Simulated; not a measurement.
# Mo6Tl2Sr6, a composed functional: a self-consistent calculation at fixed positions

Program: an electronic-structure code (development build), plane waves with its own PAW datasets. The cell is a known structure type with other elements put in, then strained and with its atoms displaced. It was generated, and needn't be a real material.

## Input

Lengths are in Å, energies in eV and positions fractional. Keys for the starting density, mixing and convergence are left out.

```yaml
crystal:
  lattice:
    - [9.320115, 0.025752, 0.001303]
    - [-4.637755, 8.087317, -0.010443]
    - [0.000633, -0.005496, 4.524367]
  atoms:
    - { symbol: Mo, position: [0.162489, 0.124053, 0.250844] }
    - { symbol: Mo, position: [0.031272, 0.166247, 0.769197] }
    - { symbol: Mo, position: [0.8558, 0.045794, 0.239474] }
    - { symbol: Mo, position: [0.809503, 0.855878, 0.744653] }
    - { symbol: Mo, position: [0.958719, 0.830695, 0.247049] }
    - { symbol: Mo, position: [0.128278, 0.955242, 0.741473] }
    - { symbol: Tl, position: [0.669416, 0.333477, 0.254331] }
    - { symbol: Tl, position: [0.345568, 0.672168, 0.744098] }
    - { symbol: Sr, position: [0.079305, 0.37961, 0.237643] }
    - { symbol: Sr, position: [0.69929, 0.069114, 0.774603] }
    - { symbol: Sr, position: [0.63149, 0.704342, 0.239834] }
    - { symbol: Sr, position: [0.926206, 0.633335, 0.773464] }
    - { symbol: Sr, position: [0.296255, 0.9239, 0.244292] }
    - { symbol: Sr, position: [0.362441, 0.300543, 0.737974] }
kpoints:
  mp_grid: { grid: [3, 3, 4], shift: [0.0, 0.0, 0.5] }
magnetization:
  spin_polarized: false
scf:
  occupations: { method: fermi_dirac }
  lower_state_search: "off"
hamiltonian:
  pseudopotentials: { kind: paw }
  xc: { exchange: r2scan, correlation: pbe }
basis:
  ecutwfc: 500
```

## Result

- Free energy: -74026.4334 eV per cell, -5287.6024 eV per atom (its zero depends on the PAW datasets)
- Energy extrapolated to zero smearing: -74026.2554 eV per cell
- Valence electrons: 170
- k-points at the start of the run: 18
- Spin: not polarised

Electrons near each atom are the smooth valence density's integral over a sphere (radii in Å: Mo 1.40, Tl 1.40, Sr 1.40). The spheres may overlap, only waves up to 11 Å⁻¹ are summed, and the values aren't ionic charges.

| Atom | Electrons |
|---|---|
| Mo 1 | 13.26 |
| Mo 2 | 13.23 |
| Mo 3 | 13.18 |
| Mo 4 | 13.17 |
| Mo 5 | 13.26 |
| Mo 6 | 13.22 |
| Tl 7 | 11.30 |
| Tl 8 | 11.33 |
| Sr 9 | 8.32 |
| Sr 10 | 8.44 |
| Sr 11 | 8.42 |
| Sr 12 | 8.39 |
| Sr 13 | 8.35 |
| Sr 14 | 8.34 |

Long-wave Fourier components of the smooth valence density, as its integral over the cell times exp(-iG·r), in electrons:

| h k l | d, Å | Re | Im |
|---|---|---|---|
| 0 1 0 | 8.100 | 41.2 | 2.25 |
| 1 0 0 | 8.098 | 39.4 | 2.68 |
| 1 -1 0 | 8.059 | 40.1 | 2.44 |
| 1 1 0 | 4.684 | 17.9 | -0.58 |
| 1 -2 0 | 4.661 | 16.4 | -0.78 |
| 2 -1 0 | 4.660 | 16.1 | -1.68 |
| 0 0 1 | 4.524 | 3.28 | -0.18 |
| 0 2 0 | 4.050 | -8.31 | 0.43 |
| 2 0 0 | 4.049 | -9.54 | -1.09 |
| 2 -2 0 | 4.030 | -9.70 | 0.02 |
| 0 1 -1 | 3.954 | 11.4 | -0.42 |
| 1 0 -1 | 3.951 | -6.31 | 3.36 |
| 1 0 1 | 3.948 | 11.2 | 0.65 |
| 1 -1 1 | 3.948 | -9.85 | 3.66 |

This state isn't known to be the ground state.
